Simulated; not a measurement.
# SrSb2O6, a composed functional: a self-consistent calculation at fixed positions

Program: an electronic-structure code (development build), plane waves with its own PAW datasets. The cell is strained, with displaced atoms. It was generated, and needn't be a real material.

## Input

Lengths are in Å, energies in eV and positions fractional. Keys for the starting density, mixing and convergence are left out.

```yaml
crystal:
  lattice:
    - [2.634195, 4.586623, 0.088962]
    - [-2.561176, 4.544466, -0.030048]
    - [0.12112, 0.034618, 5.214165]
  atoms:
    - { symbol: Sr, position: [0.999528, 0.988659, 0.998266] }
    - { symbol: Sb, position: [0.331114, 0.357144, 0.492295] }
    - { symbol: Sb, position: [0.692178, 0.666552, 0.499594] }
    - { symbol: O, position: [0.380393, 0.629404, 0.257101] }
    - { symbol: O, position: [0.001277, 0.364262, 0.295675] }
    - { symbol: O, position: [0.604193, 0.961406, 0.302304] }
    - { symbol: O, position: [0.966153, 0.615731, 0.700466] }
    - { symbol: O, position: [0.626509, 0.394754, 0.730425] }
    - { symbol: O, position: [0.384685, 0.994572, 0.690505] }
kpoints:
  mp_grid: { grid: [4, 4, 4], shift: [0.5, 0.0, 0.0] }
magnetization:
  spin_polarized: false
scf:
  occupations: { method: fermi_dirac }
  lower_state_search: "off"
hamiltonian:
  pseudopotentials: { kind: paw }
  xc: { exchange: r2scan, correlation: pbe }
basis:
  ecutwfc: 500
```

## Result

- Free energy: -19964.5266 eV per cell, -2218.2807 eV per atom (its zero depends on the PAW datasets)
- Energy extrapolated to zero smearing: -19964.5266 eV per cell
- Valence electrons: 76
- k-points at the start of the run: 32
- Spin: not polarised

Electrons near each atom are the smooth valence density's integral over a sphere (radii in Å: Sr 1.40, Sb 1.40, O 0.95). The spheres may overlap, only waves up to 11 Å⁻¹ are summed, and the values aren't ionic charges.

| Atom | Electrons |
|---|---|
| Sr 1 | 8.04 |
| Sb 2 | 13.65 |
| Sb 3 | 15.24 |
| O 4 | 5.74 |
| O 5 | 5.88 |
| O 6 | 6.01 |
| O 7 | 6.03 |
| O 8 | 5.74 |
| O 9 | 5.87 |

Long-wave Fourier components of the smooth valence density, as its integral over the cell times exp(-iG·r), in electrons:

| h k l | d, Å | Re | Im |
|---|---|---|---|
| 0 0 1 | 5.210 | -24.4 | -0.69 |
| 1 1 0 | 4.565 | -11.1 | -1.91 |
| 1 0 0 | 4.543 | -8.15 | 1.68 |
| 0 1 0 | 4.482 | -10.7 | 3.02 |
| 1 0 1 | 3.506 | 11.6 | -0.40 |
| 0 1 -1 | 3.456 | 15.0 | -0.19 |
| 1 1 1 | 3.455 | 19.2 | 0.21 |
| 1 1 -1 | 3.412 | 19.1 | -0.16 |
| 1 0 -1 | 3.348 | 15.8 | -1.49 |
| 0 1 1 | 3.343 | 15.6 | -1.02 |
| 2 1 0 | 2.643 | 9.05 | -3.85 |
| 1 2 0 | 2.607 | 6.57 | -3.87 |
| 0 0 2 | 2.605 | -1.60 | -0.20 |
| 1 -1 0 | 2.595 | 8.72 | 0.18 |

This state isn't known to be the ground state.
